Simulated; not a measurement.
# Ba2Ti2O6, PBE +U: a self-consistent calculation at fixed positions

Program: an electronic-structure code (development build), plane waves with its own PAW datasets. The cell matches entry 9016152 of the Crystallography Open Database, at 0.962 times its volume per atom.

## Input

Lengths are in Å, energies in eV and positions fractional. Keys for the starting density, mixing and convergence are left out.

```yaml
crystal:
  lattice:
    - [3.96455446, 3.95328947, 0.0]
    - [3.94206398, -3.95328947, 0.0]
    - [0.01124524, 0.01121562, 3.9532796]
  atoms:
    - { symbol: Ba, position: [0.0, 0.0, 0.0] }
    - { symbol: Ba, position: [0.5, 0.5, 0.0] }
    - { symbol: Ti, position: [0.4845, 0.0, 0.4845] }
    - { symbol: Ti, position: [0.9845, 0.5, 0.4845] }
    - { symbol: O, position: [0.0086, 0.5, 0.0175] }
    - { symbol: O, position: [0.5086, 0.0, 0.0175] }
    - { symbol: O, position: [0.26305, 0.75445, 0.5086] }
    - { symbol: O, position: [0.76305, 0.25445, 0.5086] }
    - { symbol: O, position: [0.26305, 0.24555, 0.5086] }
    - { symbol: O, position: [0.76305, 0.74555, 0.5086] }
kpoints:
  mp_grid: { grid: [3, 3, 5], shift: [0.0, 0.0, 0.5] }
magnetization:
  spin_polarized: false
scf:
  occupations: { method: fermi_dirac }
hamiltonian:
  pseudopotentials: { kind: paw }
  xc: pbe
  hubbard:
    projectors: all-electron-ortho-atomic
    sites: [{ species: Ti, l: d, u_eff: 4.14 }]
basis:
  ecutwfc: 420
```

## Result

- Free energy: -20311.5896 eV per cell, -2031.1590 eV per atom (its zero depends on the PAW datasets)
- Energy extrapolated to zero smearing: -20311.5896 eV per cell
- Valence electrons: 80
- k-points at the start of the run: 16
- Spin: not polarised

Electrons near each atom are the smooth valence density's integral over a sphere (radii in Å: Ba 1.40, Ti 1.40, O 0.95). The spheres may overlap, only waves up to 11 Å⁻¹ are summed, and the values aren't ionic charges.

| Atom | Electrons |
|---|---|
| Ba 1 | 7.48 |
| Ba 2 | 7.48 |
| Ti 3 | 12.08 |
| Ti 4 | 12.08 |
| O 5 | 5.77 |
| O 6 | 5.77 |
| O 7 | 5.77 |
| O 8 | 5.77 |
| O 9 | 5.77 |
| O 10 | 5.77 |

Eigenvalues of the Hubbard occupation matrices (for one spin):

- Ti 3 3d: 0.18 0.18 0.18 0.29 0.29
- Ti 4 3d: 0.18 0.18 0.18 0.29 0.29

Long-wave Fourier components of the smooth valence density, as its integral over the cell times exp(-iG·r), in electrons:

| h k l | d, Å | Re | Im |
|---|---|---|---|
| 0 0 1 | 3.953 | -16.9 | -1.72 |
| 1 -1 0 | 3.953 | -16.9 | -1.72 |
| 1 1 0 | 3.953 | -16.9 | -1.72 |
| 1 -1 1 | 2.799 | 10.7 | 4.60 |
| 1 1 1 | 2.799 | 10.7 | 4.60 |
| 2 0 0 | 2.799 | 10.7 | 4.60 |
| 1 -1 -1 | 2.791 | 10.8 | 0.00 |
| 1 1 -1 | 2.791 | 10.8 | 0.00 |
| 0 2 0 | 2.791 | 10.8 | 0.00 |
| 2 0 1 | 2.289 | 14.0 | -8.05 |
| 0 2 1 | 2.280 | 13.9 | -2.69 |
| 0 2 -1 | 2.280 | 13.9 | 2.69 |
| 2 0 -1 | 2.280 | 13.9 | -2.69 |
| 0 0 2 | 1.977 | 28.7 | -0.86 |

This state isn't known to be the ground state.
